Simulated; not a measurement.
# GeNCH5, PBE: a self-consistent calculation at fixed positions

Program: an electronic-structure code (development build), plane waves with its own PAW datasets. The system is an isolated atom, molecule or cluster in a periodic box.

## Input

Lengths are in Å, energies in eV and positions fractional. Keys for the starting density, mixing and convergence are left out.

```yaml
crystal:
  lattice:
    - [13.182434, 0.0, 0.0]
    - [0.0, 13.364133, 0.0]
    - [0.0, 0.0, 13.646741]
  atoms:
    - { symbol: Ge, position: [0.479030841, 0.447435101, 0.520961637] }
    - { symbol: "N", position: [0.497948589, 0.559562778, 0.461070471] }
    - { symbol: C, position: [0.580239147, 0.568353117, 0.40049452] }
    - { symbol: H, position: [0.370851206, 0.403689761, 0.50653422] }
    - { symbol: H, position: [0.478438043, 0.46844402, 0.641766377] }
    - { symbol: H, position: [0.557903513, 0.36580909, 0.509488767] }
    - { symbol: H, position: [0.629148794, 0.507919963, 0.394445591] }
    - { symbol: H, position: [0.584613663, 0.63419091, 0.358233623] }
kpoints:
  mp_grid: { grid: [1, 1, 1], shift: [0.0, 0.0, 0.0] }
magnetization:
  spin_polarized: false
scf:
  occupations: { method: fixed }
  lower_state_search: "off"
hamiltonian:
  pseudopotentials: { kind: paw }
  xc: pbe
basis:
  ecutwfc: 420
```

## Result

- Free energy: -5007.2518 eV per cell, -625.9065 eV per atom (its zero depends on the PAW datasets)
- Valence electrons: 28
- k-points at the start of the run: 1
- Spin: not polarised

Electrons near each atom are the smooth valence density's integral over a sphere (radii in Å: Ge 1.40, N 1.02, C 1.06, H 0.66). The spheres may overlap, only waves up to 11 Å⁻¹ are summed, and the values aren't ionic charges.

| Atom | Electrons |
|---|---|
| Ge 1 | 13.92 |
| N 2 | 5.19 |
| C 3 | 4.58 |
| H 4 | 0.68 |
| H 5 | 0.63 |
| H 6 | 0.70 |
| H 7 | 0.94 |
| H 8 | 0.92 |

Long-wave Fourier components of the smooth valence density, as its integral over the cell times exp(-iG·r), in electrons:

| h k l | d, Å | Re | Im |
|---|---|---|---|
| 0 0 1 | 13.647 | -25.5 | -2.05 |
| 0 1 0 | 13.364 | -25.0 | -1.70 |
| 1 0 0 | 13.182 | -25.9 | 0.60 |
| 0 1 1 | 9.548 | 25.5 | 3.78 |
| 0 1 -1 | 9.548 | 20.1 | 0.53 |
| 1 0 1 | 9.481 | 25.8 | 1.49 |
| 1 0 -1 | 9.481 | 21.6 | -1.49 |
| 1 1 0 | 9.385 | 21.4 | 1.33 |
| 1 -1 0 | 9.385 | 25.0 | -2.09 |
| 1 1 1 | 7.733 | -24.0 | -2.74 |
| 1 1 -1 | 7.733 | -15.5 | -1.66 |
| 1 -1 1 | 7.733 | -22.2 | 0.24 |
| 1 -1 -1 | 7.733 | -23.3 | 3.70 |
| 0 0 2 | 6.823 | 19.3 | 2.82 |

This state isn't known to be the ground state.
